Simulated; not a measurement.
# Cu2Ga2S4, a composed functional: a self-consistent calculation at fixed positions

Program: an electronic-structure code (development build), plane waves with its own PAW datasets. The cell matches entry 9009886 of the Crystallography Open Database, at 0.985 times its volume per atom.

## Input

Lengths are in Å, energies in eV and positions fractional. Keys for the starting density, mixing and convergence are left out.

```yaml
crystal:
  lattice:
    - [-2.66006655, 2.66006655, 5.21043532]
    - [2.66006655, -2.66006655, 5.21043532]
    - [2.66006655, 2.66006655, -5.21043532]
  atoms:
    - { symbol: Cu, position: [0.0, 0.0, 0.0] }
    - { symbol: Cu, position: [0.75, 0.25, 0.5] }
    - { symbol: Ga, position: [0.5, 0.5, 0.0] }
    - { symbol: Ga, position: [0.25, 0.75, 0.5] }
    - { symbol: S, position: [0.375, 0.37885, 0.50385] }
    - { symbol: S, position: [0.62115, 0.125, 0.99615] }
    - { symbol: S, position: [0.875, 0.87115, 0.49615] }
    - { symbol: S, position: [0.12885, 0.625, 0.00385] }
kpoints:
  mp_grid: { grid: [4, 4, 5], shift: [0.0, 0.0, 0.5] }
magnetization:
  spin_polarized: false
scf:
  occupations: { method: fermi_dirac, width: 0.1 }
  lower_state_search: "off"
hamiltonian:
  pseudopotentials: { kind: paw }
  xc:
    exchange: { pbe: { weight: 1.0, kappa: 0.521, mu: 0.2318 } }
    correlation: pbesol
basis:
  ecutwfc: 420
```

## Result

- Free energy: -24455.4880 eV per cell, -3056.9360 eV per atom (its zero depends on the PAW datasets)
- Energy extrapolated to zero smearing: -24455.4879 eV per cell
- Valence electrons: 88
- k-points at the start of the run: 27
- Spin: not polarised

Electrons near each atom are the smooth valence density's integral over a sphere (radii in Å: Cu 1.40, Ga 1.40, S 1.32). The spheres may overlap, only waves up to 11 Å⁻¹ are summed, and the values aren't ionic charges.

| Atom | Electrons |
|---|---|
| Cu 1 | 18.88 |
| Cu 2 | 18.88 |
| Ga 3 | 12.48 |
| Ga 4 | 12.48 |
| S 5 | 5.48 |
| S 6 | 5.48 |
| S 7 | 5.48 |
| S 8 | 5.48 |

Long-wave Fourier components of the smooth valence density, as its integral over the cell times exp(-iG·r), in electrons:

| h k l | d, Å | Re | Im |
|---|---|---|---|
| 0 1 0 | 4.738 | 5.87 | -5.87 |
| 0 1 -1 | 4.738 | 5.87 | 5.87 |
| 1 0 0 | 4.738 | 5.87 | 5.87 |
| 1 0 -1 | 4.738 | 5.87 | -5.87 |
| 1 1 0 | 3.050 | 47.6 | 10.8 |
| 0 2 -1 | 3.050 | 47.6 | -10.8 |
| 1 1 -2 | 3.050 | 47.6 | 10.8 |
| 2 0 -1 | 3.050 | 47.6 | -10.8 |
| 1 2 -1 | 2.909 | 5.64 | 5.64 |
| 1 2 -2 | 2.909 | 5.64 | -5.64 |
| 2 1 -1 | 2.909 | 5.64 | -5.64 |
| 2 1 -2 | 2.909 | 5.64 | 5.64 |
| 1 -1 1 | 2.660 | 36.1 | 0.00 |
| 1 -1 -1 | 2.660 | 36.1 | 0.00 |

This state isn't known to be the ground state.
